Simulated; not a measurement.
# Au2O2Ni, PBE +U: a self-consistent calculation at fixed positions

Program: an electronic-structure code (development build), plane waves with its own PAW datasets. The cell is a known structure type with other elements put in, then strained and with its atoms displaced. It was generated, and needn't be a real material.

## Input

Lengths are in Å, energies in eV and positions fractional. Keys for the starting density, mixing and convergence are left out.

```yaml
crystal:
  lattice:
    - [2.829017, 0.039402, 0.031613]
    - [-1.380385, 2.452009, -0.065025]
    - [-1.316039, 0.647625, 7.790691]
  atoms:
    - { symbol: Au, position: [0.208357, 0.781989, 0.643104] }
    - { symbol: Au, position: [0.780724, 0.206606, 0.355493] }
    - { symbol: O, position: [0.373388, 0.622147, 0.12483] }
    - { symbol: O, position: [0.625601, 0.376264, 0.872528] }
    - { symbol: Ni, position: [0.007632, 0.000133, 0.000175] }
kpoints:
  mp_grid: { grid: [7, 7, 3], shift: [0.0, 0.0, 0.0] }
magnetization:
  spin_polarized: true
scf:
  occupations: { method: fermi_dirac }
hamiltonian:
  pseudopotentials: { kind: paw }
  xc: pbe
  hubbard:
    projectors: all-electron-ortho-atomic
    sites: [{ species: Ni, l: d, u_eff: 4.21 }]
basis:
  ecutwfc: 420
```

## Result

- Free energy: -33266.9681 eV per cell, -6653.3936 eV per atom (its zero depends on the PAW datasets)
- Energy extrapolated to zero smearing: -33266.9384 eV per cell
- Valence electrons: 68
- k-points at the start of the run: 74
- Spin: collinear
- Total spin moment of the cell: about 1.1 μB

Electrons near each atom are the smooth valence density's integral over a sphere (radii in Å: Au 1.40, O 0.95, Ni 1.38). The spheres may overlap, only waves up to 11 Å⁻¹ are summed, and the values aren't ionic charges. The spin moments are the program's own, from other spheres that don't overlap.

| Atom | Electrons | Spin moment, μB |
|---|---|---|
| Au 1 | 17.93 | -0.02 |
| Au 2 | 17.93 | -0.02 |
| O 3 | 5.71 | -0.05 |
| O 4 | 5.70 | -0.06 |
| Ni 5 | 18.82 | 1.16 |

Eigenvalues of the Hubbard occupation matrices (spin up; spin down):

- Ni 5 3d: 0.85 0.90 0.99 0.99 0.99; 0.28 0.29 0.99 0.99 0.99

Long-wave Fourier components of the smooth valence density, as its integral over the cell times exp(-iG·r), in electrons:

| h k l | d, Å | Re | Im |
|---|---|---|---|
| 0 0 1 | 7.817 | 3.42 | -0.05 |
| 0 0 2 | 3.908 | 8.33 | -0.09 |
| 0 0 3 | 2.606 | 25.2 | 0.06 |
| 1 0 0 | 2.471 | 11.1 | -0.45 |
| 0 1 0 | 2.466 | 11.2 | 0.13 |
| 1 0 -1 | 2.431 | -4.84 | -1.07 |
| 1 -1 -1 | 2.402 | 10.5 | -0.52 |
| 0 1 1 | 2.397 | -4.86 | -0.69 |
| 1 -1 0 | 2.393 | -4.51 | -0.53 |
| 0 1 -1 | 2.309 | 15.3 | 0.37 |
| 1 0 1 | 2.288 | 15.3 | -0.23 |
| 1 -1 -2 | 2.210 | 15.1 | -0.49 |
| 1 0 -2 | 2.196 | 30.8 | -0.20 |
| 1 -1 1 | 2.189 | 30.8 | -0.47 |

This state isn't known to be the ground state.
